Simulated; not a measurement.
# Tm2Ge4, PBE: a self-consistent calculation at fixed positions

Program: an electronic-structure code (development build), plane waves with its own PAW datasets. The cell is strained, with displaced atoms. It was generated, and needn't be a real material.

## Input

Lengths are in Å, energies in eV and positions fractional. Keys for the starting density, mixing and convergence are left out.

```yaml
crystal:
  lattice:
    - [4.010056, -0.043096, -0.112774]
    - [2.08977, -7.661692, -0.126482]
    - [0.10892, -0.034429, -4.001091]
  atoms:
    - { symbol: Tm, position: [0.010766, 0.812446, 0.869613] }
    - { symbol: Tm, position: [0.944978, 0.211233, 0.257406] }
    - { symbol: Ge, position: [0.781144, 0.426654, 0.792351] }
    - { symbol: Ge, position: [0.312842, 0.421656, 0.292033] }
    - { symbol: Ge, position: [0.461092, 0.096268, 0.729129] }
    - { symbol: Ge, position: [0.53729, 0.929062, 0.292398] }
kpoints:
  mp_grid: { grid: [5, 3, 5], shift: [0.0, 0.5, 0.0] }
magnetization:
  spin_polarized: false
scf:
  occupations: { method: cold, width: 0.0203 }
  lower_state_search: "off"
hamiltonian:
  pseudopotentials: { kind: paw }
  xc: pbe
basis:
  ecutwfc: 420
```

## Result

- Free energy: -43001.7247 eV per cell, -7166.9541 eV per atom (its zero depends on the PAW datasets)
- Energy extrapolated to zero smearing: -43001.7251 eV per cell
- Valence electrons: 102
- k-points at the start of the run: 38
- Spin: not polarised

Electrons near each atom are the smooth valence density's integral over a sphere (radii in Å: Tm 1.40, Ge 1.40). The spheres may overlap, only waves up to 11 Å⁻¹ are summed, and the values aren't ionic charges.

| Atom | Electrons |
|---|---|
| Tm 1 | 21.01 |
| Tm 2 | 21.41 |
| Ge 3 | 12.95 |
| Ge 4 | 12.99 |
| Ge 5 | 13.32 |
| Ge 6 | 13.45 |

Long-wave Fourier components of the smooth valence density, as the integral over the cell of the density times exp(-iG·r), in electrons:

| h k l | d, Å | Re | Im |
|---|---|---|---|
| 0 1 0 | 7.638 | 12.7 | -14.8 |
| 0 0 1 | 3.996 | 7.14 | -4.77 |
| 1 1 0 | 3.894 | -1.36 | 2.95 |
| 1 0 0 | 3.854 | 11.3 | 5.53 |
| 0 2 0 | 3.819 | -5.01 | 20.4 |
| 0 1 1 | 3.566 | -17.6 | 11.3 |
| 0 1 -1 | 3.516 | 18.7 | 11.3 |
| 1 2 0 | 3.181 | -36.5 | 1.53 |
| 1 -1 0 | 3.116 | -8.96 | -1.92 |
| 1 1 1 | 2.873 | -1.54 | 5.22 |
| 1 0 1 | 2.844 | 7.89 | 5.32 |
| 0 2 1 | 2.784 | -7.40 | 10.5 |
| 0 2 -1 | 2.738 | -9.52 | 3.23 |
| 1 1 -1 | 2.712 | 18.3 | 5.13 |

This state isn't known to be the ground state. Spin polarisation was switched off, and a magnetic state may lie much lower.
